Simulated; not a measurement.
# Sr2Ni2P2F2, a composed functional: a self-consistent calculation at fixed positions

Program: an electronic-structure code (development build), plane waves with its own PAW datasets. The cell is a known structure type with other elements put in, at an estimated volume. It was generated, and needn't be a real material.

## Input

Lengths are in Å, energies in eV and positions fractional. Keys for the starting density, mixing and convergence are left out.

```yaml
crystal:
  lattice:
    - [4.0647795, 0.0, 0.0]
    - [0.0, 4.0647795, 0.0]
    - [0.0, 0.0, 9.24363928]
  atoms:
    - { symbol: Sr, position: [0.25, 0.25, 0.33343] }
    - { symbol: Sr, position: [0.75, 0.75, 0.66657] }
    - { symbol: Ni, position: [0.25, 0.75, 0.0] }
    - { symbol: Ni, position: [0.75, 0.25, 0.0] }
    - { symbol: P, position: [0.75, 0.75, 0.1444] }
    - { symbol: P, position: [0.25, 0.25, 0.8556] }
    - { symbol: F, position: [0.25, 0.75, 0.5] }
    - { symbol: F, position: [0.75, 0.25, 0.5] }
kpoints:
  mp_grid: { grid: [5, 5, 2], shift: [0.0, 0.0, 0.5] }
magnetization:
  spin_polarized: false
scf:
  occupations: { method: fermi_dirac }
  lower_state_search: "off"
hamiltonian:
  pseudopotentials: { kind: paw }
  xc: { exchange: r2scan, correlation: pbe }
basis:
  ecutwfc: 500
```

## Result

- Free energy: -21946.7516 eV per cell, -2743.3439 eV per atom (its zero depends on the PAW datasets)
- Energy extrapolated to zero smearing: -21946.6706 eV per cell
- Valence electrons: 80
- k-points at the start of the run: 6
- Spin: not polarised

Electrons near each atom are the smooth valence density's integral over a sphere (radii in Å: Sr 1.40, Ni 1.38, P 1.39, F 0.96). The spheres may overlap, only waves up to 11 Å⁻¹ are summed, and the values aren't ionic charges.

| Atom | Electrons |
|---|---|
| Sr 1 | 7.98 |
| Sr 2 | 7.98 |
| Ni 3 | 17.48 |
| Ni 4 | 17.48 |
| P 5 | 4.50 |
| P 6 | 4.50 |
| F 7 | 6.75 |
| F 8 | 6.75 |

Long-wave Fourier components of the smooth valence density, as its integral over the cell times exp(-iG·r), in electrons:

| h k l | d, Å | Re | Im |
|---|---|---|---|
| 0 0 1 | 9.244 | 17.7 | 0.00 |
| 0 0 2 | 4.622 | 36.1 | 0.00 |
| 0 1 1 | 3.721 | -5.80 | 0.00 |
| 0 1 -1 | 3.721 | 5.80 | 0.00 |
| 1 0 1 | 3.721 | -5.80 | 0.00 |
| 1 0 -1 | 3.721 | 5.80 | 0.00 |
| 0 0 3 | 3.081 | 22.2 | 0.00 |
| 0 1 2 | 3.052 | 11.7 | 0.00 |
| 0 1 -2 | 3.052 | -11.7 | 0.00 |
| 1 0 2 | 3.052 | 11.7 | 0.00 |
| 1 0 -2 | 3.052 | -11.7 | 0.00 |
| 1 1 0 | 2.874 | 25.5 | 0.00 |
| 1 -1 0 | 2.874 | -25.5 | 0.00 |
| 1 1 1 | 2.745 | 17.9 | 0.00 |

This state isn't known to be the ground state.
